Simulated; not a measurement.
# Hg2S2GeLiAl, r2SCAN: a self-consistent calculation at fixed positions

Program: an electronic-structure code (development build), plane waves with its own PAW datasets. The cell is a stack of two films. It was generated, and needn't be a real material.

## Input

Lengths are in Å, energies in eV and positions fractional. Keys for the starting density, mixing and convergence are left out.

```yaml
crystal:
  lattice:
    - [4.21694, -0.048739, -0.032386]
    - [2.06626, 3.601055, 0.007917]
    - [-0.082017, 0.070504, 10.623155]
  atoms:
    - { symbol: Hg, position: [0.603507, 0.523123, 0.1049] }
    - { symbol: Hg, position: [0.919847, 0.84695, 0.420246] }
    - { symbol: S, position: [0.90424, 0.857521, 0.18005] }
    - { symbol: S, position: [0.284558, 0.174624, 0.494248] }
    - { symbol: Ge, position: [0.185566, 0.165394, 0.944813] }
    - { symbol: Li, position: [0.17913, 0.125828, 0.71412] }
    - { symbol: Al, position: [0.90778, 0.776406, 0.835218] }
kpoints:
  mp_grid: { grid: [5, 5, 2], shift: [0.5, 0.0, 0.5] }
magnetization:
  spin_polarized: false
scf:
  occupations: { method: gaussian, width: 0.0634 }
  lower_state_search: "off"
hamiltonian:
  pseudopotentials: { kind: paw }
  xc: r2scan
basis:
  ecutwfc: 500
```

## Result

- Free energy: -34515.2109 eV per cell, -4930.7444 eV per atom (its zero depends on the PAW datasets)
- Energy extrapolated to zero smearing: -34515.2096 eV per cell
- Valence electrons: 72
- k-points at the start of the run: 25
- Spin: not polarised

Electrons near each atom are the smooth valence density's integral over a sphere (radii in Å: Hg 1.40, S 1.32, Ge 1.40, Li 1.40, Al 1.40). The spheres may overlap, only waves up to 11 Å⁻¹ are summed, and the values aren't ionic charges.

| Atom | Electrons |
|---|---|
| Hg 1 | 18.62 |
| Hg 2 | 18.61 |
| S 3 | 5.38 |
| S 4 | 5.33 |
| Ge 5 | 12.94 |
| Li 6 | 2.83 |
| Al 7 | 1.91 |

Long-wave Fourier components of the smooth valence density, as its integral over the cell times exp(-iG·r), in electrons:

| h k l | d, Å | Re | Im |
|---|---|---|---|
| 0 0 1 | 10.621 | 8.48 | -16.6 |
| 0 0 2 | 5.311 | 21.5 | 3.03 |
| 1 0 0 | 3.681 | 9.14 | 2.91 |
| 0 1 0 | 3.624 | 4.71 | 3.53 |
| 1 1 0 | 3.608 | 0.99 | -3.22 |
| 0 0 3 | 3.541 | -7.44 | -18.8 |
| 1 0 -1 | 3.500 | -28.3 | -4.96 |
| 1 0 1 | 3.457 | 1.08 | -2.36 |
| 0 1 1 | 3.444 | -1.00 | -6.23 |
| 1 1 -1 | 3.423 | -3.74 | -15.0 |
| 0 1 -1 | 3.417 | -26.2 | -18.0 |
| 1 1 1 | 3.410 | 11.3 | -34.4 |
| 1 0 -2 | 3.054 | -4.96 | -23.8 |
| 0 1 2 | 3.012 | 2.68 | 16.4 |

This state isn't known to be the ground state.
